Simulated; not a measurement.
# Co2CrGa, a composed functional: a self-consistent calculation at fixed positions

Program: an electronic-structure code (development build), plane waves with its own PAW datasets. The cell matches entry 1524165 of the Crystallography Open Database, at 1.013 times its volume per atom.

## Input

Lengths are in Å, energies in eV and positions fractional. Keys for the starting density, mixing and convergence are left out.

```yaml
crystal:
  lattice:
    - [0.0, 2.915302, 2.915302]
    - [2.915302, 0.0, 2.915302]
    - [2.915302, 2.915302, 0.0]
  atoms:
    - { symbol: Co, position: [0.25, 0.25, 0.25] }
    - { symbol: Co, position: [0.75, 0.75, 0.75] }
    - { symbol: Cr, position: [0.0, 0.0, 0.0] }
    - { symbol: Ga, position: [0.5, 0.5, 0.5] }
kpoints:
  mp_grid: { grid: [5, 5, 5], shift: [0.0, 0.0, 0.0] }
magnetization:
  spin_polarized: false
scf:
  occupations: { method: cold, width: 0.0124 }
  lower_state_search: "off"
hamiltonian:
  pseudopotentials: { kind: paw }
  xc: { exchange: r2scan, correlation: pbesol }
basis:
  ecutwfc: 500
```

## Result

- Free energy: -17451.9194 eV per cell, -4362.9798 eV per atom (its zero depends on the PAW datasets)
- Energy extrapolated to zero smearing: -17451.9192 eV per cell
- Valence electrons: 61
- k-points at the start of the run: 10
- Spin: not polarised

Electrons near each atom are the smooth valence density's integral over a sphere (radii in Å: Co 1.39, Cr 1.40, Ga 1.40). The spheres may overlap, only waves up to 11 Å⁻¹ are summed, and the values aren't ionic charges.

| Atom | Electrons |
|---|---|
| Co 1 | 17.04 |
| Co 2 | 17.04 |
| Cr 3 | 13.65 |
| Ga 4 | 12.60 |

Long-wave Fourier components of the smooth valence density, as its integral over the cell times exp(-iG·r), in electrons:

| h k l | d, Å | Re | Im |
|---|---|---|---|
| 0 1 0 | 3.366 | 0.39 | 0.00 |
| 1 0 0 | 3.366 | 0.39 | 0.00 |
| 1 1 1 | 3.366 | 0.39 | 0.00 |
| 0 0 1 | 3.366 | 0.39 | 0.00 |
| 0 1 1 | 2.915 | -6.81 | 0.00 |
| 1 0 1 | 2.915 | -6.81 | 0.00 |
| 1 1 0 | 2.915 | -6.81 | 0.00 |
| 1 1 2 | 2.061 | 33.5 | 0.00 |
| 1 -1 0 | 2.061 | 33.5 | 0.00 |
| 0 1 -1 | 2.061 | 33.5 | 0.00 |
| 1 0 -1 | 2.061 | 33.5 | 0.00 |
| 1 2 1 | 2.061 | 33.5 | 0.00 |
| 2 1 1 | 2.061 | 33.5 | 0.00 |
| 0 2 1 | 1.758 | -0.64 | 0.00 |

This state isn't known to be the ground state.
